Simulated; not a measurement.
# NaHg4As3, PBE: a self-consistent calculation at fixed positions

Program: an electronic-structure code (development build), plane waves with its own PAW datasets. The cell is a known structure type with other elements put in, at an estimated volume. It was generated, and needn't be a real material.

## Input

Lengths are in Å, energies in eV and positions fractional. Keys for the starting density, mixing and convergence are left out.

```yaml
crystal:
  lattice:
    - [2.307506, 3.996711, 0.0]
    - [-2.307506, 3.996711, 0.0]
    - [0.0, -2.664474, 12.123989]
  atoms:
    - { symbol: Na, position: [0.5, 0.5, 0.5] }
    - { symbol: Hg, position: [0.09206, 0.09206, 0.27618] }
    - { symbol: Hg, position: [0.90794, 0.90794, 0.72382] }
    - { symbol: Hg, position: [0.3006, 0.3006, 0.9018] }
    - { symbol: Hg, position: [0.6994, 0.6994, 0.0982] }
    - { symbol: As, position: [0.22599, 0.22599, 0.67797] }
    - { symbol: As, position: [0.77401, 0.77401, 0.32203] }
    - { symbol: As, position: [0.0, 0.0, 0.0] }
kpoints:
  mp_grid: { grid: [5, 5, 2], shift: [0.0, 0.0, 0.5] }
magnetization:
  spin_polarized: false
scf:
  occupations: { method: fermi_dirac }
  lower_state_search: "off"
hamiltonian:
  pseudopotentials: { kind: paw }
  xc: pbe
basis:
  ecutwfc: 420
```

## Result

- Free energy: -71308.2992 eV per cell, -8913.5374 eV per atom (its zero depends on the PAW datasets)
- Energy extrapolated to zero smearing: -71308.2528 eV per cell
- Valence electrons: 134
- k-points at the start of the run: 15
- Spin: not polarised

Electrons near each atom are the smooth valence density's integral over a sphere (radii in Å: Na 1.40, Hg 1.40, As 1.40). The spheres may overlap, only waves up to 11 Å⁻¹ are summed, and the values aren't ionic charges.

| Atom | Electrons |
|---|---|
| Na 1 | 8.11 |
| Hg 2 | 18.55 |
| Hg 3 | 18.55 |
| Hg 4 | 18.50 |
| Hg 5 | 18.50 |
| As 6 | 13.94 |
| As 7 | 13.94 |
| As 8 | 13.81 |

Long-wave Fourier components of the smooth valence density, as its integral over the cell times exp(-iG·r), in electrons:

| h k l | d, Å | Re | Im |
|---|---|---|---|
| 0 0 1 | 12.124 | 18.3 | 0.00 |
| 0 0 2 | 6.062 | -16.8 | 0.00 |
| 0 0 3 | 4.041 | 33.6 | 0.00 |
| 1 1 -1 | 3.973 | 23.8 | 0.00 |
| 0 1 0 | 3.973 | 23.8 | 0.00 |
| 1 0 0 | 3.973 | 23.8 | 0.00 |
| 0 1 -1 | 3.904 | -15.4 | 0.00 |
| 1 1 0 | 3.904 | -15.4 | 0.00 |
| 1 0 -1 | 3.904 | -15.4 | 0.00 |
| 1 1 -2 | 3.659 | 25.9 | 0.00 |
| 0 1 1 | 3.659 | 25.9 | 0.00 |
| 1 0 1 | 3.659 | 25.9 | 0.00 |
| 0 1 -2 | 3.503 | -36.0 | 0.00 |
| 1 1 1 | 3.503 | -36.0 | 0.00 |

This state isn't known to be the ground state.
